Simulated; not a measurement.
# Mg2Si2Ce, PBE: a self-consistent calculation at fixed positions

Program: an electronic-structure code (development build), plane waves with its own PAW datasets. The cell is strained, with displaced atoms. It was generated, and needn't be a real material.

## Input

Lengths are in Å, energies in eV and positions fractional. Keys for the starting density, mixing and convergence are left out.

```yaml
crystal:
  lattice:
    - [4.327218, 0.0024, -0.015885]
    - [0.0024, 4.284881, 0.00308]
    - [-0.021548, 0.004178, 5.856254]
  atoms:
    - { symbol: Mg, position: [0.973306, 0.514302, 0.479475] }
    - { symbol: Mg, position: [0.500435, 0.017611, 0.512066] }
    - { symbol: Si, position: [0.485101, 0.492929, 0.250792] }
    - { symbol: Si, position: [0.509334, 0.508481, 0.75009] }
    - { symbol: Ce, position: [0.986038, 0.011269, 0.998243] }
kpoints:
  mp_grid: { grid: [4, 4, 3], shift: [0.5, 0.0, 0.0] }
magnetization:
  spin_polarized: true
scf:
  occupations: { method: fermi_dirac }
hamiltonian:
  pseudopotentials: { kind: paw }
  xc: pbe
basis:
  ecutwfc: 420
```

## Result

- Free energy: -11695.9753 eV per cell, -2339.1951 eV per atom (its zero depends on the PAW datasets)
- Energy extrapolated to zero smearing: -11695.8558 eV per cell
- Valence electrons: 40
- k-points at the start of the run: 24
- Spin: collinear
- Total spin moment of the cell: about 0.8 μB

Electrons near each atom are the smooth valence density's integral over a sphere (radii in Å: Mg 1.40, Si 1.40, Ce 1.40). The spheres may overlap, only waves up to 11 Å⁻¹ are summed, and the values aren't ionic charges. The spin moments are the program's own, from other spheres that don't overlap.

| Atom | Electrons | Spin moment, μB |
|---|---|---|
| Mg 1 | 9.19 | 0.00 |
| Mg 2 | 9.21 | 0.00 |
| Si 3 | 3.30 | -0.01 |
| Si 4 | 3.28 | -0.01 |
| Ce 5 | 9.24 | 0.83 |

Long-wave Fourier components of the smooth valence density, as its integral over the cell times exp(-iG·r), in electrons:

| h k l | d, Å | Re | Im |
|---|---|---|---|
| 0 0 1 | 5.856 | -8.66 | -0.37 |
| 1 0 0 | 4.327 | 2.63 | 1.97 |
| 0 1 0 | 4.285 | 2.74 | -0.67 |
| 1 0 -1 | 3.492 | 5.96 | 0.69 |
| 1 0 1 | 3.468 | 5.70 | -2.26 |
| 0 1 1 | 3.460 | 5.61 | 1.37 |
| 0 1 -1 | 3.456 | 5.62 | -1.83 |
| 1 1 0 | 3.046 | -7.39 | 0.36 |
| 1 -1 0 | 3.043 | -7.23 | -1.83 |
| 0 0 2 | 2.928 | 15.9 | 0.85 |
| 1 1 -1 | 2.707 | 17.0 | -0.57 |
| 1 -1 -1 | 2.707 | 17.0 | 2.67 |
| 1 1 1 | 2.698 | 17.1 | 0.22 |
| 1 -1 1 | 2.693 | 16.6 | 3.39 |

This state isn't known to be the ground state. An open f shell has many self-consistent states, and a run often ends in a higher one.
